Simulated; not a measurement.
# KYbSe2, PBE: a self-consistent calculation at fixed positions

Program: an electronic-structure code (development build), plane waves with its own PAW datasets. The cell is strained, with displaced atoms. It was generated, and needn't be a real material.

## Input

Lengths are in Å, energies in eV and positions fractional. Keys for the starting density, mixing and convergence are left out.

```yaml
crystal:
  lattice:
    - [2.014929, 3.484105, -0.086627]
    - [-2.058034, 3.508992, -0.078107]
    - [-2.059344, 1.002922, 7.575681]
  atoms:
    - { symbol: K, position: [0.476218, 0.067748, 0.49077] }
    - { symbol: Yb, position: [0.033966, 0.020631, 0.006229] }
    - { symbol: Se, position: [0.26368, 0.451414, 0.779218] }
    - { symbol: Se, position: [0.713663, 0.503982, 0.204293] }
kpoints:
  mp_grid: { grid: [5, 5, 3], shift: [0.0, 0.5, 0.5] }
magnetization:
  spin_polarized: false
scf:
  occupations: { method: fermi_dirac }
  lower_state_search: "off"
hamiltonian:
  pseudopotentials: { kind: paw }
  xc: pbe
basis:
  ecutwfc: 420
```

## Result

- Free energy: -26276.5109 eV per cell, -6569.1277 eV per atom (its zero depends on the PAW datasets)
- Energy extrapolated to zero smearing: -26276.4068 eV per cell
- Valence electrons: 65
- k-points at the start of the run: 38
- Spin: not polarised

Electrons near each atom are the smooth valence density's integral over a sphere (radii in Å: K 1.40, Yb 1.40, Se 1.40). The spheres may overlap, only waves up to 11 Å⁻¹ are summed, and the values aren't ionic charges.

| Atom | Electrons |
|---|---|
| K 1 | 7.89 |
| Yb 2 | 22.07 |
| Se 3 | 15.06 |
| Se 4 | 15.18 |

Long-wave Fourier components of the smooth valence density, as the integral over the cell of the density times exp(-iG·r), in electrons:

| h k l | d, Å | Re | Im |
|---|---|---|---|
| 0 0 1 | 7.593 | 21.2 | -0.95 |
| 0 0 2 | 3.796 | 2.17 | -3.06 |
| 0 1 1 | 3.486 | 10.5 | -1.23 |
| 1 1 0 | 3.478 | 11.0 | -4.49 |
| 1 0 0 | 3.445 | 7.88 | -4.83 |
| 0 1 0 | 3.397 | -0.59 | -7.85 |
| 1 0 -1 | 3.371 | -0.71 | -2.98 |
| 1 1 1 | 3.297 | -0.46 | -13.6 |
| 1 1 -1 | 3.042 | 41.8 | -3.22 |
| 0 1 2 | 2.979 | 40.9 | 0.14 |
| 1 0 1 | 2.946 | 40.4 | -0.56 |
| 0 1 -1 | 2.821 | 3.33 | 0.04 |
| 1 0 -2 | 2.813 | 4.39 | -2.10 |
| 1 1 2 | 2.712 | 0.86 | -8.42 |

This state isn't known to be the ground state.
